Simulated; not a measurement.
# Sn2Tm6, PBE: a self-consistent calculation at fixed positions

Program: an electronic-structure code (development build), plane waves with its own PAW datasets. The cell is a crystal's, with a point defect. It was generated, and needn't be a real material.

## Input

Lengths are in Å, energies in eV and positions fractional. Keys for the starting density, mixing and convergence are left out.

```yaml
crystal:
  lattice:
    - [7.946386, 0.000695, 0.033488]
    - [-3.972591, 7.086499, -0.010644]
    - [0.017228, 0.003623, 4.119479]
  atoms:
    - { symbol: Sn, position: [0.307665, 0.655457, 0.989654] }
    - { symbol: Sn, position: [0.671387, 0.329502, 0.996236] }
    - { symbol: Tm, position: [0.249034, 0.989503, 0.972201] }
    - { symbol: Tm, position: [0.747936, 0.747776, 0.96127] }
    - { symbol: Tm, position: [0.994725, 0.221439, 0.971972] }
    - { symbol: Tm, position: [0.629837, 0.020275, 0.452182] }
    - { symbol: Tm, position: [0.377697, 0.374809, 0.538625] }
    - { symbol: Tm, position: [0.025049, 0.617002, 0.450926] }
kpoints:
  mp_grid: { grid: [3, 3, 5], shift: [0.5, 0.5, 0.5] }
magnetization:
  spin_polarized: false
scf:
  occupations: { method: fermi_dirac }
  lower_state_search: "off"
hamiltonian:
  pseudopotentials: { kind: paw }
  xc: pbe
basis:
  ecutwfc: 420
```

## Result

- Free energy: -89518.5594 eV per cell, -11189.8199 eV per atom (its zero depends on the PAW datasets)
- Energy extrapolated to zero smearing: -89517.5377 eV per cell
- Valence electrons: 166
- k-points at the start of the run: 23
- Spin: not polarised

Electrons near each atom are the smooth valence density's integral over a sphere (radii in Å: Sn 1.40, Tm 1.40). The spheres may overlap, only waves up to 11 Å⁻¹ are summed, and the values aren't ionic charges.

| Atom | Electrons |
|---|---|
| Sn 1 | 12.46 |
| Sn 2 | 12.43 |
| Tm 3 | 20.95 |
| Tm 4 | 20.89 |
| Tm 5 | 20.96 |
| Tm 6 | 20.90 |
| Tm 7 | 20.89 |
| Tm 8 | 20.94 |

Long-wave Fourier components of the smooth valence density, as its integral over the cell times exp(-iG·r), in electrons:

| h k l | d, Å | Re | Im |
|---|---|---|---|
| 0 1 0 | 7.087 | 1.88 | -2.38 |
| 1 0 0 | 6.932 | 1.78 | -2.61 |
| 1 -1 0 | 6.931 | -4.05 | 1.03 |
| 0 0 1 | 4.119 | 21.7 | 5.12 |
| 1 1 0 | 4.061 | -14.6 | 13.0 |
| 1 -2 0 | 4.061 | -22.8 | 9.46 |
| 2 -1 0 | 3.973 | -24.8 | 0.94 |
| 0 1 1 | 3.564 | 21.7 | 2.49 |
| 0 1 -1 | 3.559 | 13.5 | 4.70 |
| 1 0 1 | 3.554 | 20.9 | 0.02 |
| 1 -1 1 | 3.551 | 17.4 | 14.9 |
| 0 2 0 | 3.543 | -6.39 | -9.32 |
| 1 -1 -1 | 3.531 | 17.1 | -17.9 |
| 1 0 -1 | 3.529 | 11.1 | 4.05 |

This state isn't known to be the ground state.
